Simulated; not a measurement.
# H, a composed functional: a self-consistent calculation at fixed positions

Program: an electronic-structure code (development build), plane waves with its own PAW datasets. The cell is a known structure type with other elements put in, at an estimated volume. It was generated, and needn't be a real material.

## Input

Lengths are in Å, energies in eV and positions fractional. Keys for the starting density, mixing and convergence are left out.

```yaml
crystal:
  lattice:
    - [-1.202359, 1.202359, 1.202359]
    - [1.202359, -1.202359, 1.202359]
    - [1.202359, 1.202359, -1.202359]
  atoms:
    - { symbol: H, position: [0.0, 0.0, 0.0] }
kpoints:
  mp_grid: { grid: [10, 10, 10], shift: [0.0, 0.0, 0.0] }
magnetization:
  spin_polarized: false
scf:
  occupations: { method: fermi_dirac }
  lower_state_search: "off"
hamiltonian:
  pseudopotentials: { kind: paw }
  xc: { exchange: pbe, correlation: pbe }
basis:
  ecutwfc: 420
```

## Result

- Free energy: -14.1168 eV per cell, -14.1168 eV per atom (its zero depends on the PAW datasets)
- Energy extrapolated to zero smearing: -14.1114 eV per cell
- Valence electrons: 1
- k-points at the start of the run: 47
- Spin: not polarised

Electrons near each atom are the smooth valence density's integral over a sphere (radii in Å: H 0.66). The spheres may overlap, only waves up to 11 Å⁻¹ are summed, and the values aren't ionic charges.

| Atom | Electrons |
|---|---|
| H 1 | 0.41 |

Long-wave Fourier components of the smooth valence density, as its integral over the cell times exp(-iG·r), in electrons:

| h k l | d, Å | Re | Im |
|---|---|---|---|
| 0 0 1 | 1.700 | 0.20 | 0.00 |
| 0 1 0 | 1.700 | 0.20 | 0.00 |
| 0 1 -1 | 1.700 | 0.20 | 0.00 |
| 1 0 0 | 1.700 | 0.20 | 0.00 |
| 1 0 -1 | 1.700 | 0.20 | 0.00 |
| 1 -1 0 | 1.700 | 0.20 | 0.00 |
| 1 1 -1 | 1.202 | 0.09 | 0.00 |
| 1 -1 1 | 1.202 | 0.09 | 0.00 |
| 1 -1 -1 | 1.202 | 0.09 | 0.00 |
| 0 1 1 | 0.982 | 0.05 | 0.00 |
| 0 1 -2 | 0.982 | 0.05 | 0.00 |
| 0 2 -1 | 0.982 | 0.05 | 0.00 |
| 1 0 1 | 0.982 | 0.05 | 0.00 |
| 1 0 -2 | 0.982 | 0.05 | 0.00 |

This state isn't known to be the ground state.
